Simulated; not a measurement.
# Br6Cs2N, a composed functional: a self-consistent calculation at fixed positions

Program: an electronic-structure code (development build), plane waves with its own PAW datasets. The cell is a known structure type with other elements put in, at an estimated volume. It was generated, and needn't be a real material.

## Input

Lengths are in Å, energies in eV and positions fractional. Keys for the starting density, mixing and convergence are left out.

```yaml
crystal:
  lattice:
    - [0.0, 5.321245, 5.321245]
    - [5.321245, 0.0, 5.321245]
    - [5.321245, 5.321245, 0.0]
  atoms:
    - { symbol: Br, position: [0.7647, 0.2353, 0.2353] }
    - { symbol: Br, position: [0.2353, 0.7647, 0.2353] }
    - { symbol: Br, position: [0.2353, 0.7647, 0.7647] }
    - { symbol: Br, position: [0.7647, 0.2353, 0.7647] }
    - { symbol: Br, position: [0.2353, 0.2353, 0.7647] }
    - { symbol: Br, position: [0.7647, 0.7647, 0.2353] }
    - { symbol: Cs, position: [0.25, 0.25, 0.25] }
    - { symbol: Cs, position: [0.75, 0.75, 0.75] }
    - { symbol: "N", position: [0.0, 0.0, 0.0] }
kpoints:
  mp_grid: { grid: [3, 3, 3], shift: [0.0, 0.0, 0.0] }
magnetization:
  spin_polarized: false
scf:
  occupations: { method: fermi_dirac }
  lower_state_search: "off"
hamiltonian:
  pseudopotentials: { kind: paw }
  xc: { exchange: { pbe: 0.64, b88: 0.36 }, correlation: pbe }
basis:
  ecutwfc: 420
```

## Result

- Free energy: -28469.3344 eV per cell, -3163.2594 eV per atom (its zero depends on the PAW datasets)
- Energy extrapolated to zero smearing: -28469.2206 eV per cell
- Valence electrons: 65
- k-points at the start of the run: 4
- Spin: not polarised

Electrons near each atom are the smooth valence density's integral over a sphere (radii in Å: Br 1.40, Cs 1.40, N 1.02). The spheres may overlap, only waves up to 11 Å⁻¹ are summed, and the values aren't ionic charges.

| Atom | Electrons |
|---|---|
| Br 1 | 5.90 |
| Br 2 | 5.90 |
| Br 3 | 5.90 |
| Br 4 | 5.90 |
| Br 5 | 5.90 |
| Br 6 | 5.90 |
| Cs 7 | 6.69 |
| Cs 8 | 6.69 |
| N 9 | 4.12 |

Long-wave Fourier components of the smooth valence density, as its integral over the cell times exp(-iG·r), in electrons:

| h k l | d, Å | Re | Im |
|---|---|---|---|
| 0 0 1 | 6.144 | 7.59 | 0.00 |
| 0 1 0 | 6.144 | 7.59 | 0.00 |
| 1 0 0 | 6.144 | 7.59 | 0.00 |
| 1 1 1 | 6.144 | 7.59 | 0.00 |
| 0 1 1 | 5.321 | 2.80 | 0.00 |
| 1 0 1 | 5.321 | 2.80 | 0.00 |
| 1 1 0 | 5.321 | 2.80 | 0.00 |
| 1 2 1 | 3.763 | 4.54 | 0.00 |
| 2 1 1 | 3.763 | 4.54 | 0.00 |
| 0 1 -1 | 3.763 | 4.54 | 0.00 |
| 1 0 -1 | 3.763 | 4.54 | 0.00 |
| 1 1 2 | 3.763 | 4.54 | 0.00 |
| 1 -1 0 | 3.763 | 4.54 | 0.00 |
| 1 2 2 | 3.209 | 2.71 | 0.00 |

This state isn't known to be the ground state.
